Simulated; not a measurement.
# Sr2Cd4Sb4, r2SCAN: a self-consistent calculation at fixed positions

Program: an electronic-structure code (development build), plane waves with its own PAW datasets. The cell is strained, with displaced atoms. It was generated, and needn't be a real material.

## Input

Lengths are in Å, energies in eV and positions fractional. Keys for the starting density, mixing and convergence are left out.

```yaml
crystal:
  lattice:
    - [6.841194, 3.867612, -0.087353]
    - [-2.332914, 3.958572, 0.007784]
    - [-0.079015, -0.03069, 7.65907]
  atoms:
    - { symbol: Sr, position: [0.00836, 0.992557, 0.993801] }
    - { symbol: Sr, position: [0.500775, 0.48928, 0.991416] }
    - { symbol: Cd, position: [0.161444, 0.513218, 0.637826] }
    - { symbol: Cd, position: [0.669247, 0.018698, 0.624993] }
    - { symbol: Cd, position: [0.333086, 0.009834, 0.372295] }
    - { symbol: Cd, position: [0.840031, 0.524815, 0.354318] }
    - { symbol: Sb, position: [0.181578, 0.502409, 0.259106] }
    - { symbol: Sb, position: [0.671368, 0.0113, 0.254662] }
    - { symbol: Sb, position: [0.322286, 0.990091, 0.749379] }
    - { symbol: Sb, position: [0.828093, 0.495052, 0.765279] }
kpoints:
  mp_grid: { grid: [3, 4, 3], shift: [0.0, 0.5, 0.5] }
magnetization:
  spin_polarized: false
scf:
  occupations: { method: cold, width: 0.0463 }
  lower_state_search: "off"
hamiltonian:
  pseudopotentials: { kind: paw }
  xc: r2scan
basis:
  ecutwfc: 500
```

## Result

- Free energy: -66185.2238 eV per cell, -6618.5224 eV per atom (its zero depends on the PAW datasets)
- Energy extrapolated to zero smearing: -66185.2238 eV per cell
- Valence electrons: 160
- k-points at the start of the run: 18
- Spin: not polarised

Electrons near each atom are the smooth valence density's integral over a sphere (radii in Å: Sr 1.40, Cd 1.40, Sb 1.40). The spheres may overlap, only waves up to 11 Å⁻¹ are summed, and the values aren't ionic charges.

| Atom | Electrons |
|---|---|
| Sr 1 | 8.07 |
| Sr 2 | 8.06 |
| Cd 3 | 18.83 |
| Cd 4 | 18.78 |
| Cd 5 | 18.83 |
| Cd 6 | 18.79 |
| Sb 7 | 13.34 |
| Sb 8 | 13.32 |
| Sb 9 | 13.36 |
| Sb 10 | 13.32 |

Long-wave Fourier components of the smooth valence density, as its integral over the cell times exp(-iG·r), in electrons:

| h k l | d, Å | Re | Im |
|---|---|---|---|
| 1 0 0 | 7.856 | 1.14 | -0.98 |
| 0 0 1 | 7.658 | -32.3 | -0.02 |
| 1 0 -1 | 5.545 | -0.39 | 0.57 |
| 1 0 1 | 5.424 | 2.06 | 2.29 |
| 0 1 0 | 4.594 | 0.08 | 0.55 |
| 1 -1 0 | 3.997 | -41.1 | -4.08 |
| 0 1 1 | 3.945 | -2.49 | -0.40 |
| 1 1 0 | 3.935 | -37.7 | 3.97 |
| 0 1 -1 | 3.934 | -3.69 | -0.60 |
| 2 0 0 | 3.928 | -43.4 | -0.02 |
| 0 0 2 | 3.829 | -37.7 | 4.58 |
| 1 -1 -1 | 3.564 | 33.5 | 1.96 |
| 2 0 -1 | 3.527 | 23.2 | 0.61 |
| 1 -1 1 | 3.523 | 28.1 | -4.41 |

This state isn't known to be the ground state.
